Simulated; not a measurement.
# BrLu, a composed functional: a self-consistent calculation at fixed positions

Program: an electronic-structure code (development build), plane waves with its own PAW datasets. The cell is a known structure type with other elements put in, at an estimated volume. It was generated, and needn't be a real material.

## Input

Lengths are in Å, energies in eV and positions fractional. Keys for the starting density, mixing and convergence are left out.

```yaml
crystal:
  lattice:
    - [0.0, 2.872777, 2.872777]
    - [2.872777, 0.0, 2.872777]
    - [2.872777, 2.872777, 0.0]
  atoms:
    - { symbol: Br, position: [0.5, 0.5, 0.5] }
    - { symbol: Lu, position: [0.0, 0.0, 0.0] }
kpoints:
  mp_grid: { grid: [5, 5, 5], shift: [0.0, 0.0, 0.0] }
magnetization:
  spin_polarized: false
scf:
  occupations: { method: cold, width: 0.0473 }
  lower_state_search: "off"
hamiltonian:
  pseudopotentials: { kind: paw }
  xc: { exchange: { pbe: 0.67, b88: 0.33 }, correlation: pbe }
basis:
  ecutwfc: 420
```

## Result

- Free energy: -17531.5868 eV per cell, -8765.7934 eV per atom (its zero depends on the PAW datasets)
- Energy extrapolated to zero smearing: -17531.5864 eV per cell
- Valence electrons: 32
- k-points at the start of the run: 10
- Spin: not polarised

Electrons near each atom are the smooth valence density's integral over a sphere (radii in Å: Br 1.40, Lu 1.40). The spheres may overlap, only waves up to 11 Å⁻¹ are summed, and the values aren't ionic charges.

| Atom | Electrons |
|---|---|
| Br 1 | 6.23 |
| Lu 2 | 22.91 |

Long-wave Fourier components of the smooth valence density, as its integral over the cell times exp(-iG·r), in electrons:

| h k l | d, Å | Re | Im |
|---|---|---|---|
| 0 0 1 | 3.317 | 14.8 | 0.00 |
| 0 1 0 | 3.317 | 14.8 | 0.00 |
| 1 0 0 | 3.317 | 14.8 | 0.00 |
| 1 1 1 | 3.317 | 14.8 | 0.00 |
| 0 1 1 | 2.873 | 19.2 | 0.00 |
| 1 0 1 | 2.873 | 19.2 | 0.00 |
| 1 1 0 | 2.873 | 19.2 | 0.00 |
| 0 1 -1 | 2.031 | 13.6 | 0.00 |
| 1 0 -1 | 2.031 | 13.6 | 0.00 |
| 1 1 2 | 2.031 | 13.6 | 0.00 |
| 1 2 1 | 2.031 | 13.6 | 0.00 |
| 1 -1 0 | 2.031 | 13.6 | 0.00 |
| 2 1 1 | 2.031 | 13.6 | 0.00 |
| 1 1 -1 | 1.732 | 10.4 | 0.00 |

This state isn't known to be the ground state.
